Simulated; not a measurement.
# KYTe2, PBE: a self-consistent calculation at fixed positions

Program: an electronic-structure code (development build), plane waves with its own PAW datasets. The cell is a known structure type with other elements put in, then strained and with its atoms displaced. It was generated, and needn't be a real material.

## Input

Lengths are in Å, energies in eV and positions fractional. Keys for the starting density, mixing and convergence are left out.

```yaml
crystal:
  lattice:
    - [2.105884, 4.02413, 0.068473]
    - [-2.306039, 4.139689, 0.035751]
    - [0.126747, -2.610883, 8.156532]
  atoms:
    - { symbol: K, position: [0.481172, 0.50234, 0.490293] }
    - { symbol: "Y", position: [0.98634, 0.005468, 0.999332] }
    - { symbol: Te, position: [0.27653, 0.251711, 0.784112] }
    - { symbol: Te, position: [0.746457, 0.737207, 0.215107] }
kpoints:
  mp_grid: { grid: [5, 5, 3], shift: [0.0, 0.5, 0.0] }
magnetization:
  spin_polarized: false
scf:
  occupations: { method: cold, width: 0.1097 }
  lower_state_search: "off"
hamiltonian:
  pseudopotentials: { kind: paw }
  xc: pbe
basis:
  ecutwfc: 420
```

## Result

- Free energy: -19351.9415 eV per cell, -4837.9854 eV per atom (its zero depends on the PAW datasets)
- Energy extrapolated to zero smearing: -19351.9415 eV per cell
- Valence electrons: 52
- k-points at the start of the run: 38
- Spin: not polarised

Electrons near each atom are the smooth valence density's integral over a sphere (radii in Å: K 1.40, Y 1.40, Te 1.40). The spheres may overlap, only waves up to 11 Å⁻¹ are summed, and the values aren't ionic charges.

| Atom | Electrons |
|---|---|
| K 1 | 7.84 |
| Y 2 | 8.69 |
| Te 3 | 14.19 |
| Te 4 | 14.20 |

Long-wave Fourier components of the smooth valence density, as its integral over the cell times exp(-iG·r), in electrons:

| h k l | d, Å | Re | Im |
|---|---|---|---|
| 0 0 1 | 8.188 | 7.93 | -0.43 |
| 0 0 2 | 4.094 | -8.35 | 0.72 |
| 1 1 -1 | 4.005 | -1.23 | 0.12 |
| 0 1 0 | 3.911 | -0.54 | -0.17 |
| 1 1 0 | 3.901 | -10.1 | 1.84 |
| 0 1 -1 | 3.772 | -9.72 | -1.43 |
| 1 0 0 | 3.767 | -1.68 | 0.01 |
| 1 0 -1 | 3.601 | -9.53 | 2.47 |
| 1 1 -2 | 3.355 | 31.1 | -0.69 |
| 0 1 1 | 3.328 | 31.1 | 0.82 |
| 1 0 1 | 3.268 | 30.2 | 0.12 |
| 1 1 1 | 3.179 | -6.67 | -0.31 |
| 0 1 -2 | 3.086 | -7.10 | 0.25 |
| 1 0 -2 | 2.967 | -6.06 | 0.91 |

This state isn't known to be the ground state.
